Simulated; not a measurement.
# N3ScB, HSE06: a self-consistent calculation at fixed positions

Program: an electronic-structure code (development build), plane waves with its own PAW datasets. The cell is a known structure type with other elements put in, at an estimated volume. It was generated, and needn't be a real material.

## Input

Lengths are in Å, energies in eV and positions fractional. Keys for the starting density, mixing and convergence are left out.

```yaml
crystal:
  lattice:
    - [3.514869, 0.0, 0.0]
    - [0.0, 3.514869, 0.0]
    - [0.0, 0.0, 3.514869]
  atoms:
    - { symbol: "N", position: [0.0, 0.5, 0.5] }
    - { symbol: "N", position: [0.5, 0.0, 0.5] }
    - { symbol: "N", position: [0.5, 0.5, 0.0] }
    - { symbol: Sc, position: [0.0, 0.0, 0.0] }
    - { symbol: B, position: [0.5, 0.5, 0.5] }
kpoints:
  mp_grid: { grid: [3, 3, 3], shift: [0, 0, 0] }
magnetization:
  spin_polarized: false
scf:
  occupations: { method: fermi_dirac, width: 0.1065 }
hamiltonian:
  pseudopotentials: { kind: paw }
  xc: hse06
basis:
  ecutwfc: 420
```

## Result

The hybrid ran on the mesh above. Its free energy and density were then corrected to a 5×5×5 mesh, by adding the change that a PBE run showed between the two meshes.

- Free energy: -3440.2509 eV per cell, -688.0502 eV per atom (its zero depends on the PAW datasets)
- Valence electrons: 29
- k-points at the start of the run: 4
- Spin: not polarised

Electrons near each atom are the smooth valence density's integral over a sphere (radii in Å: N 1.02, Sc 1.40, B 1.15). The spheres may overlap, only waves up to 11 Å⁻¹ are summed, and the values aren't ionic charges.

| Atom | Electrons |
|---|---|
| N 1 | 4.80 |
| N 2 | 4.80 |
| N 3 | 4.80 |
| Sc 4 | 9.46 |
| B 5 | 3.36 |

Long-wave Fourier components of the smooth valence density, as its integral over the cell times exp(-iG·r), in electrons:

| h k l | d, Å | Re | Im |
|---|---|---|---|
| 0 0 1 | 3.515 | 1.76 | 0.00 |
| 0 1 0 | 3.515 | 1.76 | 0.00 |
| 1 0 0 | 3.515 | 1.76 | 0.00 |
| 0 1 1 | 2.485 | 3.20 | 0.00 |
| 0 1 -1 | 2.485 | 3.20 | 0.00 |
| 1 0 1 | 2.485 | 3.20 | 0.00 |
| 1 0 -1 | 2.485 | 3.20 | 0.00 |
| 1 1 0 | 2.485 | 3.20 | 0.00 |
| 1 -1 0 | 2.485 | 3.20 | 0.00 |
| 1 1 1 | 2.029 | 9.93 | 0.00 |
| 1 1 -1 | 2.029 | 9.93 | 0.00 |
| 1 -1 1 | 2.029 | 9.93 | 0.00 |
| 1 -1 -1 | 2.029 | 9.93 | 0.00 |
| 0 0 2 | 1.757 | 8.11 | 0.00 |

This state isn't known to be the ground state.
